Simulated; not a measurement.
# Li2AgAl, PBE: a self-consistent calculation at fixed positions

Program: an electronic-structure code (development build), plane waves with its own PAW datasets. The cell matches entry 1509206 of the Crystallography Open Database, at 1.047 times its volume per atom.

## Input

Lengths are in Å, energies in eV and positions fractional. Keys for the starting density, mixing and convergence are left out.

```yaml
crystal:
  lattice:
    - [0.0, 3.223735, 3.223735]
    - [3.223735, 0.0, 3.223735]
    - [3.223735, 3.223735, 0.0]
  atoms:
    - { symbol: Li, position: [0.5, 0.5, 0.5] }
    - { symbol: Ag, position: [0.75, 0.75, 0.75] }
    - { symbol: Al, position: [0.0, 0.0, 0.0] }
    - { symbol: Li, position: [0.25, 0.25, 0.25] }
kpoints:
  mp_grid: { grid: [5, 5, 5], shift: [0.0, 0.0, 0.0] }
magnetization:
  spin_polarized: false
scf:
  occupations: { method: fermi_dirac, width: 0.0107 }
  lower_state_search: "off"
hamiltonian:
  pseudopotentials: { kind: paw }
  xc: pbe
basis:
  ecutwfc: 420
```

## Result

- Free energy: -8538.3714 eV per cell, -2134.5928 eV per atom (its zero depends on the PAW datasets)
- Energy extrapolated to zero smearing: -8538.3691 eV per cell
- Valence electrons: 28
- k-points at the start of the run: 10
- Spin: not polarised

Electrons near each atom are the smooth valence density's integral over a sphere (radii in Å: Li 1.40, Ag 1.40, Al 1.40). The spheres may overlap, only waves up to 11 Å⁻¹ are summed, and the values aren't ionic charges.

| Atom | Electrons |
|---|---|
| Li 1 | 2.71 |
| Ag 2 | 18.09 |
| Al 3 | 1.92 |
| Li 4 | 2.71 |

Long-wave Fourier components of the smooth valence density, as the integral over the cell of the density times exp(-iG·r), in electrons:

| h k l | d, Å | Re | Im |
|---|---|---|---|
| 0 0 1 | 3.722 | -1.11 | 12.3 |
| 0 1 0 | 3.722 | -1.11 | 12.3 |
| 1 0 0 | 3.722 | -1.11 | 12.3 |
| 1 1 1 | 3.722 | -1.11 | -12.3 |
| 0 1 1 | 3.224 | -12.6 | 0.00 |
| 1 0 1 | 3.224 | -12.6 | 0.00 |
| 1 1 0 | 3.224 | -12.6 | 0.00 |
| 0 1 -1 | 2.280 | 12.9 | 0.00 |
| 1 0 -1 | 2.280 | 12.9 | 0.00 |
| 1 1 2 | 2.280 | 12.9 | 0.00 |
| 1 2 1 | 2.280 | 12.9 | 0.00 |
| 1 -1 0 | 2.280 | 12.9 | 0.00 |
| 2 1 1 | 2.280 | 12.9 | 0.00 |
| 0 1 2 | 1.944 | -1.60 | -6.50 |

This state isn't known to be the ground state.
